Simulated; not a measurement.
# NbF5ClLi2, a composed functional: a self-consistent calculation at fixed positions

Program: an electronic-structure code (development build), plane waves with its own PAW datasets. The cell is a crystal's, with a point defect. It was generated, and needn't be a real material.

## Input

Lengths are in Å, energies in eV and positions fractional. Keys for the starting density, mixing and convergence are left out.

```yaml
crystal:
  lattice:
    - [2.579982, 4.509099, 0.032259]
    - [-2.463469, 4.441831, -0.024931]
    - [0.053201, 0.003936, 4.77376]
  atoms:
    - { symbol: Nb, position: [0.973983, 0.021447, 0.981392] }
    - { symbol: F, position: [0.323572, 0.689537, 0.256845] }
    - { symbol: F, position: [0.030495, 0.317281, 0.283961] }
    - { symbol: F, position: [0.68596, 0.994594, 0.280519] }
    - { symbol: F, position: [0.971547, 0.698063, 0.718682] }
    - { symbol: Cl, position: [0.665841, 0.357679, 0.744122] }
    - { symbol: F, position: [0.347356, 0.016044, 0.737698] }
    - { symbol: Li, position: [0.34602, 0.346232, 0.543222] }
    - { symbol: Li, position: [0.673869, 0.689917, 0.523467] }
kpoints:
  mp_grid: { grid: [4, 4, 4], shift: [0.5, 0.5, 0.5] }
magnetization:
  spin_polarized: false
scf:
  occupations: { method: fermi_dirac, width: 0.0782 }
  lower_state_search: "off"
hamiltonian:
  pseudopotentials: { kind: paw }
  xc: { exchange: { slater: 0.56, rpbe: 0.44 }, correlation: lyp }
total_charge: 1
basis:
  ecutwfc: 420
```

## Result

- Free energy: -9920.9718 eV per cell, -1102.3302 eV per atom (its zero depends on the PAW datasets)
- Energy extrapolated to zero smearing: -9920.9718 eV per cell
- Valence electrons: 60
- k-points at the start of the run: 32
- Spin: not polarised

Electrons near each atom are the smooth valence density's integral over a sphere (radii in Å: Nb 1.40, F 0.96, Cl 1.28, Li 1.40). The spheres may overlap, only waves up to 11 Å⁻¹ are summed, and the values aren't ionic charges.

| Atom | Electrons |
|---|---|
| Nb 1 | 11.21 |
| F 2 | 6.61 |
| F 3 | 6.60 |
| F 4 | 6.62 |
| F 5 | 6.66 |
| Cl 6 | 6.54 |
| F 7 | 6.63 |
| Li 8 | 3.72 |
| Li 9 | 4.00 |

Long-wave Fourier components of the smooth valence density, as its integral over the cell times exp(-iG·r), in electrons:

| h k l | d, Å | Re | Im |
|---|---|---|---|
| 0 0 1 | 4.773 | -0.02 | 0.87 |
| 1 1 0 | 4.474 | 4.42 | 0.64 |
| 1 0 0 | 4.442 | 7.44 | 0.82 |
| 0 1 0 | 4.344 | 9.16 | 0.76 |
| 1 0 1 | 3.285 | 6.61 | 0.53 |
| 1 1 1 | 3.266 | 10.2 | -2.92 |
| 1 1 -1 | 3.262 | 10.7 | 1.56 |
| 0 1 -1 | 3.243 | 9.00 | -2.11 |
| 1 0 -1 | 3.219 | 7.97 | 0.55 |
| 0 1 1 | 3.183 | 6.99 | -0.50 |
| 2 1 0 | 2.597 | -6.03 | 0.20 |
| 1 2 0 | 2.538 | -6.25 | 2.82 |
| 1 -1 0 | 2.521 | -1.79 | 3.21 |
| 0 0 2 | 2.386 | -16.8 | 1.23 |

This state isn't known to be the ground state.
